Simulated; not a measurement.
# F3KV, a composed functional: a self-consistent calculation at fixed positions

Program: an electronic-structure code (development build), plane waves with its own PAW datasets. The cell is a known structure type with other elements put in, at an estimated volume. It was generated, and needn't be a real material.

## Input

Lengths are in Å, energies in eV and positions fractional. Keys for the starting density, mixing and convergence are left out.

```yaml
crystal:
  lattice:
    - [4.168286, 0.0, 0.0]
    - [0.0, 4.168286, 0.0]
    - [0.0, 0.0, 4.168286]
  atoms:
    - { symbol: F, position: [0.5, 0.0, 0.0] }
    - { symbol: F, position: [0.0, 0.5, 0.0] }
    - { symbol: F, position: [0.0, 0.0, 0.5] }
    - { symbol: K, position: [0.5, 0.5, 0.5] }
    - { symbol: V, position: [0.0, 0.0, 0.0], spin: 2.0 }
kpoints:
  mp_grid: { grid: [3, 3, 3], shift: [0, 0, 0] }
magnetization:
  spin_polarized: true
scf:
  occupations: { method: gaussian, width: 0.0184 }
hamiltonian:
  pseudopotentials: { kind: paw }
  xc:
    exchange: pbe
    correlation: pbe
    exx: { coeff: 0.351, omega: 0.254 }
basis:
  ecutwfc: 420
```

## Result

The hybrid ran on the mesh above. Its free energy and density were then corrected to a 4×4×4 mesh, by adding the change that a PBE run showed between the two meshes.

- Free energy: -6881.3720 eV per cell, -1376.2744 eV per atom (its zero depends on the PAW datasets)
- Valence electrons: 43
- k-points at the start of the run: 4
- Spin: collinear
- Total spin moment of the cell: about 3.0 μB

Electrons near each atom are the smooth valence density's integral over a sphere (radii in Å: F 0.96, K 1.40, V 1.40). The spheres may overlap, only waves up to 11 Å⁻¹ are summed, and the values aren't ionic charges. The spin moments are the program's own, from other spheres that don't overlap.

| Atom | Electrons | Spin moment, μB |
|---|---|---|
| F 1 | 6.79 | 0.03 |
| F 2 | 6.79 | 0.03 |
| F 3 | 6.79 | 0.03 |
| K 4 | 7.81 | 0.00 |
| V 5 | 12.23 | 2.30 |

Long-wave Fourier components of the smooth valence density, as its integral over the cell times exp(-iG·r), in electrons:

| h k l | d, Å | Re | Im |
|---|---|---|---|
| 0 0 1 | 4.168 | 9.90 | 0.00 |
| 0 1 0 | 4.168 | 9.90 | 0.00 |
| 1 0 0 | 4.168 | 9.90 | 0.00 |
| 0 1 1 | 2.947 | 7.74 | 0.00 |
| 0 1 -1 | 2.947 | 7.74 | 0.00 |
| 1 0 1 | 2.947 | 7.74 | 0.00 |
| 1 0 -1 | 2.947 | 7.74 | 0.00 |
| 1 1 0 | 2.947 | 7.74 | 0.00 |
| 1 -1 0 | 2.947 | 7.74 | 0.00 |
| 1 1 1 | 2.407 | -11.3 | 0.00 |
| 1 1 -1 | 2.407 | -11.3 | 0.00 |
| 1 -1 1 | 2.407 | -11.3 | 0.00 |
| 1 -1 -1 | 2.407 | -11.3 | 0.00 |
| 0 0 2 | 2.084 | 21.9 | 0.00 |

This state isn't known to be the ground state.
